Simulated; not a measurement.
# Tb2Sb4, LDA: a self-consistent calculation at fixed positions

Program: an electronic-structure code (development build), plane waves with its own PAW datasets. The cell is a known structure type with other elements put in, then strained and with its atoms displaced. It was generated, and needn't be a real material.

## Input

Lengths are in Å, energies in eV and positions fractional. Keys for the starting density, mixing and convergence are left out.

```yaml
crystal:
  lattice:
    - [6.257299, 0.183698, -0.019032]
    - [0.206771, 7.385499, 0.050854]
    - [-0.010286, 0.024418, 3.56539]
  atoms:
    - { symbol: Tb, position: [0.999587, 0.998578, 0.993518] }
    - { symbol: Tb, position: [0.511813, 0.494773, 0.501735] }
    - { symbol: Sb, position: [0.18898, 0.355099, 0.99474] }
    - { symbol: Sb, position: [0.815086, 0.638096, 0.000521] }
    - { symbol: Sb, position: [0.681187, 0.141796, 0.504513] }
    - { symbol: Sb, position: [0.314458, 0.851502, 0.502206] }
kpoints:
  mp_grid: { grid: [3, 3, 5], shift: [0.5, 0.0, 0.5] }
magnetization:
  spin_polarized: false
scf:
  occupations: { method: fermi_dirac }
  lower_state_search: "off"
hamiltonian:
  pseudopotentials: { kind: paw }
  xc: lda
basis:
  ecutwfc: 420
```

## Result

- Free energy: -44802.1518 eV per cell, -7467.0253 eV per atom (its zero depends on the PAW datasets)
- Energy extrapolated to zero smearing: -44801.3872 eV per cell
- Valence electrons: 98
- k-points at the start of the run: 23
- Spin: not polarised

Electrons near each atom are the smooth valence density's integral over a sphere (radii in Å: Tb 1.40, Sb 1.40). The spheres may overlap, only waves up to 11 Å⁻¹ are summed, and the values aren't ionic charges.

| Atom | Electrons |
|---|---|
| Tb 1 | 17.17 |
| Tb 2 | 17.19 |
| Sb 3 | 13.16 |
| Sb 4 | 13.20 |
| Sb 5 | 13.25 |
| Sb 6 | 13.22 |

Long-wave Fourier components of the smooth valence density, as its integral over the cell times exp(-iG·r), in electrons:

| h k l | d, Å | Re | Im |
|---|---|---|---|
| 0 1 0 | 7.376 | -0.47 | -0.42 |
| 1 0 0 | 6.250 | -0.50 | 1.00 |
| 1 1 0 | 4.909 | 19.1 | -0.26 |
| 1 -1 0 | 4.639 | 18.3 | -1.92 |
| 0 2 0 | 3.688 | 17.3 | 0.70 |
| 0 0 1 | 3.565 | -0.06 | 1.42 |
| 1 2 0 | 3.259 | 34.3 | 1.87 |
| 0 1 1 | 3.228 | 1.54 | 0.47 |
| 0 1 -1 | 3.192 | 0.81 | -0.41 |
| 2 0 0 | 3.125 | -1.31 | -1.74 |
| 1 0 -1 | 3.105 | 38.1 | -1.14 |
| 1 -2 0 | 3.099 | -32.1 | 2.89 |
| 1 0 1 | 3.088 | 38.3 | -0.54 |
| 2 1 0 | 2.938 | -19.3 | 0.65 |

This state isn't known to be the ground state.
